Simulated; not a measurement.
# Zr, PBE: a self-consistent calculation at fixed positions

Program: an electronic-structure code (development build), plane waves with its own PAW datasets. The system is an isolated atom, molecule or cluster in a periodic box.

## Input

Lengths are in Å, energies in eV and positions fractional. Keys for the starting density, mixing and convergence are left out.

```yaml
crystal:
  lattice:
    - [8.805934, 0.0, 0.0]
    - [0.0, 11.022601, 0.0]
    - [0.0, 0.0, 10.984725]
  atoms:
    - { symbol: Zr, position: [0.116606, 0.754025, 0.041067] }
kpoints:
  mp_grid: { grid: [1, 1, 1], shift: [0.0, 0.0, 0.0] }
magnetization:
  spin_polarized: false
scf:
  occupations: { method: fermi_dirac }
  lower_state_search: "off"
hamiltonian:
  pseudopotentials: { kind: paw }
  xc: pbe
basis:
  ecutwfc: 420
```

## Result

- Free energy: -4177.0632 eV per cell, -4177.0632 eV per atom (its zero depends on the PAW datasets)
- Energy extrapolated to zero smearing: -4176.8123 eV per cell
- Valence electrons: 12
- k-points at the start of the run: 1
- Spin: not polarised

Electrons near each atom are the smooth valence density's integral over a sphere (radii in Å: Zr 1.40). The spheres may overlap, only waves up to 11 Å⁻¹ are summed, and the values aren't ionic charges.

| Atom | Electrons |
|---|---|
| Zr 1 | 9.67 |

Long-wave Fourier components of the smooth valence density, as its integral over the cell times exp(-iG·r), in electrons:

| h k l | d, Å | Re | Im |
|---|---|---|---|
| 0 1 0 | 11.023 | 0.28 | 11.1 |
| 0 0 1 | 10.985 | 10.8 | -2.84 |
| 1 0 0 | 8.806 | 7.95 | -7.15 |
| 0 1 1 | 7.781 | 2.91 | 9.98 |
| 0 1 -1 | 7.781 | -2.40 | 10.1 |
| 1 1 0 | 6.880 | 6.88 | 7.27 |
| 1 -1 0 | 6.880 | -6.51 | -7.61 |
| 1 0 1 | 6.871 | 5.49 | -8.37 |
| 1 0 -1 | 6.871 | 8.90 | -4.57 |
| 1 1 1 | 5.831 | 8.00 | 4.96 |
| 1 1 -1 | 5.831 | 4.51 | 8.26 |
| 1 -1 1 | 5.831 | -7.74 | -5.36 |
| 1 -1 -1 | 5.831 | -4.09 | -8.48 |
| 0 2 0 | 5.511 | -9.18 | 0.47 |

This state isn't known to be the ground state.
